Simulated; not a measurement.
# In2NbSe4, LDA with spin-orbit coupling: a self-consistent calculation at fixed positions

Program: an electronic-structure code (development build), plane waves with its own PAW datasets. The cell is a known structure type with other elements put in, then strained and with its atoms displaced. It was generated, and needn't be a real material.

## Input

Lengths are in Å, energies in eV and positions fractional. Keys for the starting density, mixing and convergence are left out.

```yaml
crystal:
  lattice:
    - [0.017615, 5.598013, 0.016369]
    - [5.693272, 0.017615, -0.051931]
    - [2.907357, 2.791451, -6.130758]
  atoms:
    - { symbol: In, position: [0.479114, 0.500818, 0.000236] }
    - { symbol: In, position: [0.750013, 0.280241, 0.494115] }
    - { symbol: Nb, position: [0.952512, 0.975821, 0.012816], spin: 1, spin_axis: [0.39626, 0.38046, -0.8356] }
    - { symbol: Se, position: [0.332393, 0.353349, 0.751378] }
    - { symbol: Se, position: [0.629652, 0.098629, 0.248905] }
    - { symbol: Se, position: [0.871836, 0.859484, 0.752772] }
    - { symbol: Se, position: [0.134171, 0.638982, 0.263889] }
kpoints:
  mp_grid: { grid: [4, 4, 3], shift: [0.0, 0.5, 0.5] }
magnetization:
  noncollinear: true
  spin_orbit: true
scf:
  occupations: { method: fermi_dirac, width: 0.0757 }
hamiltonian:
  pseudopotentials: { kind: paw_fr }
  xc: lda
basis:
  ecutwfc: 420
```

## Result

- Free energy: -36896.6914 eV per cell, -5270.9559 eV per atom (its zero depends on the PAW datasets)
- Energy extrapolated to zero smearing: -36896.6539 eV per cell
- Valence electrons: 103
- k-points at the start of the run: 48
- Spin: spinor wavefunctions, with every site's spin moment under 0.01 μB

Electrons near each atom are the smooth valence density's integral over a sphere (radii in Å: In 1.40, Nb 1.40, Se 1.40). The spheres may overlap, only waves up to 11 Å⁻¹ are summed, and the values aren't ionic charges.

| Atom | Electrons |
|---|---|
| In 1 | 11.61 |
| In 2 | 11.62 |
| Nb 3 | 11.51 |
| Se 4 | 15.08 |
| Se 5 | 15.21 |
| Se 6 | 15.16 |
| Se 7 | 15.13 |

Long-wave Fourier components of the smooth valence density, as its integral over the cell times exp(-iG·r), in electrons:

| h k l | d, Å | Re | Im |
|---|---|---|---|
| 0 0 1 | 6.112 | 10.0 | -1.22 |
| 0 1 1 | 5.196 | 5.05 | 8.20 |
| 0 1 0 | 5.126 | 0.42 | -6.39 |
| 1 0 0 | 5.101 | 1.77 | 9.63 |
| 1 0 1 | 5.079 | 0.99 | -5.42 |
| 1 1 1 | 4.004 | 8.67 | -1.57 |
| 1 -1 0 | 3.979 | 8.71 | 3.55 |
| 1 1 2 | 3.362 | 27.1 | -42.9 |
| 1 -1 -1 | 3.360 | 23.7 | -42.2 |
| 0 1 2 | 3.341 | -5.90 | -11.1 |
| 1 1 0 | 3.337 | 17.1 | 48.1 |
| 1 -1 1 | 3.310 | 26.0 | 49.3 |
| 1 0 -1 | 3.303 | -3.60 | -8.01 |
| 0 1 -1 | 3.286 | -0.61 | 10.5 |

This state isn't known to be the ground state.
